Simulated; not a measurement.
# Y2Ru2As2O2, PBE +U with spin-orbit coupling: a self-consistent calculation at fixed positions

Program: an electronic-structure code (development build), plane waves with its own PAW datasets. The cell is a known structure type with other elements put in, then strained and with its atoms displaced. It was generated, and needn't be a real material.

## Input

Lengths are in Å, energies in eV and positions fractional. Keys for the starting density, mixing and convergence are left out.

```yaml
crystal:
  lattice:
    - [4.035015, -0.022677, 0.019246]
    - [-0.022607, 4.048518, 0.002225]
    - [0.038321, 0.004444, 8.093227]
  atoms:
    - { symbol: "Y", position: [0.273224, 0.243787, 0.142099] }
    - { symbol: "Y", position: [0.757108, 0.746801, 0.87802] }
    - { symbol: Ru, position: [0.762715, 0.253126, 0.509408], spin: 2, spin_axis: [0.00473, 0.00055, 0.99999] }
    - { symbol: Ru, position: [0.232998, 0.759623, 0.505165], spin: 2, spin_axis: [0.00473, 0.00055, 0.99999] }
    - { symbol: As, position: [0.244198, 0.251251, 0.667589] }
    - { symbol: As, position: [0.768448, 0.736028, 0.331742] }
    - { symbol: O, position: [0.761759, 0.238983, 0.994921] }
    - { symbol: O, position: [0.263179, 0.759695, 0.005289] }
kpoints:
  mp_grid: { grid: [5, 5, 3], shift: [0.0, 0.0, 0.5] }
magnetization:
  noncollinear: true
  spin_orbit: true
scf:
  occupations: { method: fermi_dirac, width: 0.0147 }
hamiltonian:
  pseudopotentials: { kind: paw_fr }
  xc: pbe
  hubbard:
    projectors: all-electron-ortho-atomic
    sites: [{ species: Ru, l: d, u_eff: 1.09 }]
basis:
  ecutwfc: 420
```

## Result

- Free energy: -30314.3514 eV per cell, -3789.2939 eV per atom (its zero depends on the PAW datasets)
- Energy extrapolated to zero smearing: -30314.3502 eV per cell
- Valence electrons: 96
- k-points at the start of the run: 75
- Spin: spinor wavefunctions
- Total spin moment of the cell: about (-0.1, 0.0, 0.1) μB

Electrons near each atom are the smooth valence density's integral over a sphere (radii in Å: Y 1.40, Ru 1.40, As 1.40, O 0.95). The spheres may overlap, only waves up to 11 Å⁻¹ are summed, and the values aren't ionic charges. The spin moments are the program's own, under a smooth weight round each atom that overlaps its neighbours', so an atom can show some of a neighbour's spin and they needn't add up to the total.

| Atom | Electrons | Spin moment (x, y, z), μB |
|---|---|---|
| Y 1 | 8.87 | 0.00, 0.00, 0.00 |
| Y 2 | 8.97 | 0.00, 0.00, 0.00 |
| Ru 3 | 15.43 | -0.03, 0.00, 0.04 |
| Ru 4 | 15.43 | -0.03, 0.00, 0.05 |
| As 5 | 14.59 | 0.00, 0.00, 0.00 |
| As 6 | 14.46 | 0.00, 0.00, 0.00 |
| O 7 | 5.72 | 0.00, 0.00, 0.00 |
| O 8 | 5.72 | 0.00, 0.00, 0.00 |

Eigenvalues of the Hubbard occupation matrices (spin and orbital together):

- Ru 3 4d: 0.69 0.69 0.72 0.73 0.74 0.76 0.78 0.79 0.82 0.82
- Ru 4 4d: 0.69 0.69 0.70 0.73 0.75 0.76 0.78 0.79 0.83 0.83

Long-wave Fourier components of the smooth valence density, as its integral over the cell times exp(-iG·r), in electrons:

| h k l | d, Å | Re | Im |
|---|---|---|---|
| 0 0 1 | 8.093 | -18.9 | 0.51 |
| 0 1 0 | 4.048 | 0.17 | -0.04 |
| 0 0 2 | 4.046 | 21.0 | -2.08 |
| 1 0 0 | 4.035 | 3.30 | 0.05 |
| 1 0 1 | 3.625 | 6.21 | 0.98 |
| 0 1 1 | 3.622 | 11.6 | 1.18 |
| 0 1 -1 | 3.619 | -10.0 | 0.18 |
| 1 0 -1 | 3.597 | -12.9 | 0.44 |
| 1 -1 0 | 2.874 | 1.91 | -3.07 |
| 1 0 2 | 2.871 | -25.4 | 2.66 |
| 0 1 2 | 2.864 | -25.0 | 0.26 |
| 0 1 -2 | 2.860 | 27.7 | 2.18 |
| 1 0 -2 | 2.844 | 27.4 | -0.30 |
| 1 1 0 | 2.842 | -2.09 | -0.51 |

This state isn't known to be the ground state.
